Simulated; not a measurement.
# K2NiO5SnTa, a composed functional: a self-consistent calculation at fixed positions

Program: an electronic-structure code (development build), plane waves with its own PAW datasets. The cell is a stack of two films. It was generated, and needn't be a real material.

## Input

Lengths are in Å, energies in eV and positions fractional. Keys for the starting density, mixing and convergence are left out.

```yaml
crystal:
  lattice:
    - [3.991474, -0.034089, -0.123887]
    - [0.034089, -3.946589, -0.145416]
    - [-0.349037, 0.409693, 11.210548]
  atoms:
    - { symbol: K, position: [0.683201, 0.712741, 0.328658] }
    - { symbol: K, position: [0.20427, 0.208651, 0.119343] }
    - { symbol: Ni, position: [0.173732, 0.211769, 0.516354] }
    - { symbol: O, position: [0.680785, 0.726749, 0.073625] }
    - { symbol: O, position: [0.171321, 0.230333, 0.361314] }
    - { symbol: Sn, position: [0.189932, 0.809179, 0.904738] }
    - { symbol: Ta, position: [0.691991, 0.320359, 0.733846] }
    - { symbol: O, position: [0.201943, 0.317791, 0.732789] }
    - { symbol: O, position: [0.699676, 0.331145, 0.894316] }
    - { symbol: O, position: [0.707031, 0.850644, 0.736141] }
kpoints:
  mp_grid: { grid: [5, 5, 2], shift: [0.5, 0.5, 0.5] }
magnetization:
  spin_polarized: true
scf:
  occupations: { method: methfessel_paxton, width: 0.078 }
hamiltonian:
  pseudopotentials: { kind: paw }
  xc: { exchange: r2scan, correlation: pbe }
basis:
  ecutwfc: 500
```

## Result

- Free energy: -27752.6424 eV per cell, -2775.2642 eV per atom (its zero depends on the PAW datasets)
- Energy extrapolated to zero smearing: -27752.6424 eV per cell
- Valence electrons: 93
- k-points at the start of the run: 25
- Spin: collinear
- Total spin moment of the cell: about 1.0 μB

Electrons near each atom are the smooth valence density's integral over a sphere (radii in Å: K 1.40, Ni 1.38, O 0.95, Sn 1.40, Ta 1.40). The spheres may overlap, only waves up to 11 Å⁻¹ are summed, and the values aren't ionic charges. The spin moments are the program's own, from other spheres that don't overlap.

| Atom | Electrons | Spin moment, μB |
|---|---|---|
| K 1 | 7.85 | 0.00 |
| K 2 | 7.90 | 0.00 |
| Ni 3 | 17.57 | 0.91 |
| O 4 | 5.49 | -0.01 |
| O 5 | 5.62 | 0.18 |
| Sn 6 | 11.89 | 0.00 |
| Ta 7 | 12.15 | -0.01 |
| O 8 | 5.81 | -0.01 |
| O 9 | 5.75 | -0.01 |
| O 10 | 5.85 | -0.01 |

Long-wave Fourier components of the smooth valence density, as its integral over the cell times exp(-iG·r), in electrons:

| h k l | d, Å | Re | Im |
|---|---|---|---|
| 0 0 1 | 11.172 | -0.48 | 16.2 |
| 0 0 2 | 5.586 | -0.28 | 8.39 |
| 1 0 0 | 3.985 | 5.53 | -9.65 |
| 0 1 0 | 3.938 | 2.14 | -17.9 |
| 1 0 -1 | 3.829 | -1.40 | 10.1 |
| 0 1 -1 | 3.802 | -7.97 | 21.6 |
| 0 0 3 | 3.724 | -5.46 | -10.9 |
| 1 0 1 | 3.683 | -10.4 | 8.40 |
| 0 1 1 | 3.633 | 4.73 | 18.1 |
| 1 0 -2 | 3.342 | 9.20 | -21.7 |
| 0 1 -2 | 3.335 | 15.3 | -3.62 |
| 1 0 2 | 3.154 | 8.94 | -18.6 |
| 0 1 2 | 3.114 | -2.52 | -5.22 |
| 1 1 0 | 2.821 | -15.3 | -18.0 |

This state isn't known to be the ground state.
